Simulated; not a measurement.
# DyCl2, LDA +U with spin-orbit coupling: a self-consistent calculation at fixed positions

Program: an electronic-structure code (development build), plane waves with its own PAW datasets. The cell is a known structure type with other elements put in, at an estimated volume. It was generated, and needn't be a real material.

## Input

Lengths are in Å, energies in eV and positions fractional. Keys for the starting density, mixing and convergence are left out.

```yaml
crystal:
  lattice:
    - [0.0, 3.31504648, 3.31504648]
    - [3.31504648, 0.0, 3.31504648]
    - [3.31504648, 3.31504648, 0.0]
  atoms:
    - { symbol: Dy, position: [0.0, 0.0, 0.0] }
    - { symbol: Cl, position: [0.25, 0.25, 0.25] }
    - { symbol: Cl, position: [0.75, 0.75, 0.75] }
kpoints:
  mp_grid: { grid: [5, 5, 5], shift: [0.0, 0.0, 0.0] }
magnetization:
  noncollinear: true
  spin_orbit: true
scf:
  occupations: { method: fermi_dirac, width: 0.0757 }
hamiltonian:
  pseudopotentials: { kind: paw_fr }
  xc: lda
  hubbard:
    projectors: all-electron-ortho-atomic
    sites: [{ species: Dy, l: f, u_eff: 2.94 }]
basis:
  ecutwfc: 420
```

## Result

- Free energy: -12494.2099 eV per cell, -4164.7366 eV per atom (its zero depends on the PAW datasets)
- Energy extrapolated to zero smearing: -12494.2098 eV per cell
- Valence electrons: 34
- k-points at the start of the run: 10
- Spin: spinor wavefunctions, with every site's spin moment under 0.01 μB

Electrons near each atom are the smooth valence density's integral over a sphere (radii in Å: Dy 1.40, Cl 1.28). The spheres may overlap, only waves up to 11 Å⁻¹ are summed, and the values aren't ionic charges.

| Atom | Electrons |
|---|---|
| Dy 1 | 17.92 |
| Cl 2 | 6.26 |
| Cl 3 | 6.26 |

Eigenvalues of the Hubbard occupation matrices (spin and orbital together):

- Dy 1 4f: 0.00 0.00 0.01 0.01 0.99 0.99 0.99 0.99 1.00 1.00 1.00 1.00 1.00 1.00

Long-wave Fourier components of the smooth valence density, as the integral over the cell of the density times exp(-iG·r), in electrons:

| h k l | d, Å | Re | Im |
|---|---|---|---|
| 0 1 0 | 3.828 | 14.7 | 0.00 |
| 1 0 0 | 3.828 | 14.7 | 0.00 |
| 0 0 1 | 3.828 | 14.7 | 0.00 |
| 1 1 1 | 3.828 | 14.7 | 0.00 |
| 0 1 1 | 3.315 | 5.60 | 0.00 |
| 1 0 1 | 3.315 | 5.60 | 0.00 |
| 1 1 0 | 3.315 | 5.60 | 0.00 |
| 1 -1 0 | 2.344 | 14.9 | 0.00 |
| 0 1 -1 | 2.344 | 14.9 | 0.00 |
| 1 0 -1 | 2.344 | 14.9 | 0.00 |
| 1 2 1 | 2.344 | 14.9 | 0.00 |
| 2 1 1 | 2.344 | 14.9 | 0.00 |
| 1 1 2 | 2.344 | 14.9 | 0.00 |
| 0 1 2 | 1.999 | 8.78 | 0.00 |

A later search on this cell and these settings reached a state 746 meV per atom lower, so the state above isn't the ground state. An open f shell has many self-consistent states, and a run often ends in a higher one.
